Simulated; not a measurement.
# Cl8Pa2, PBE: a self-consistent calculation at fixed positions

Program: an electronic-structure code (development build), plane waves with its own PAW datasets. The cell is a known structure type with other elements put in, at an estimated volume. It was generated, and needn't be a real material.

## Input

Lengths are in Å, energies in eV and positions fractional. Keys for the starting density, mixing and convergence are left out.

```yaml
crystal:
  lattice:
    - [-4.17086, 4.17086, 3.761053]
    - [4.17086, -4.17086, 3.761053]
    - [4.17086, 4.17086, -3.761053]
  atoms:
    - { symbol: Cl, position: [0.361, 0.804, 0.557] }
    - { symbol: Cl, position: [0.804, 0.747, 0.443] }
    - { symbol: Cl, position: [0.747, 0.804, 0.943] }
    - { symbol: Cl, position: [0.804, 0.361, 0.057] }
    - { symbol: Cl, position: [0.639, 0.196, 0.443] }
    - { symbol: Cl, position: [0.196, 0.639, 0.943] }
    - { symbol: Cl, position: [0.253, 0.196, 0.057] }
    - { symbol: Cl, position: [0.196, 0.253, 0.557] }
    - { symbol: Pa, position: [0.125, 0.875, 0.25] }
    - { symbol: Pa, position: [0.875, 0.125, 0.75] }
kpoints:
  mp_grid: { grid: [3, 3, 3], shift: [0.0, 0.0, 0.0] }
magnetization:
  spin_polarized: false
scf:
  occupations: { method: gaussian, width: 0.0131 }
  lower_state_search: "off"
hamiltonian:
  pseudopotentials: { kind: paw }
  xc: pbe
basis:
  ecutwfc: 420
```

## Result

- Free energy: -35949.6867 eV per cell, -3594.9687 eV per atom (its zero depends on the PAW datasets)
- Energy extrapolated to zero smearing: -35949.6851 eV per cell
- Valence electrons: 82
- k-points at the start of the run: 6
- Spin: not polarised

Electrons near each atom are the smooth valence density's integral over a sphere (radii in Å: Cl 1.28, Pa 1.40). The spheres may overlap, only waves up to 11 Å⁻¹ are summed, and the values aren't ionic charges.

| Atom | Electrons |
|---|---|
| Cl 1 | 6.27 |
| Cl 2 | 6.27 |
| Cl 3 | 6.27 |
| Cl 4 | 6.27 |
| Cl 5 | 6.27 |
| Cl 6 | 6.27 |
| Cl 7 | 6.27 |
| Cl 8 | 6.27 |
| Pa 9 | 9.69 |
| Pa 10 | 9.69 |

Long-wave Fourier components of the smooth valence density, as its integral over the cell times exp(-iG·r), in electrons:

| h k l | d, Å | Re | Im |
|---|---|---|---|
| 0 1 0 | 5.586 | 13.1 | 0.00 |
| 0 1 -1 | 5.586 | -13.1 | 0.00 |
| 1 0 0 | 5.586 | 13.1 | 0.00 |
| 1 0 -1 | 5.586 | 13.1 | 0.00 |
| 1 -1 1 | 4.171 | -19.2 | 0.00 |
| 1 -1 -1 | 4.171 | 19.2 | 0.00 |
| 2 -1 -1 | 3.342 | -1.46 | 0.00 |
| 0 1 1 | 3.342 | -1.46 | 0.00 |
| 0 1 -2 | 3.342 | 1.46 | 0.00 |
| 1 0 1 | 3.342 | 1.46 | 0.00 |
| 1 0 -2 | 3.342 | 1.46 | 0.00 |
| 1 -2 0 | 3.342 | 1.46 | 0.00 |
| 1 -2 1 | 3.342 | 1.46 | 0.00 |
| 2 -1 0 | 3.342 | 1.46 | 0.00 |

This state isn't known to be the ground state.
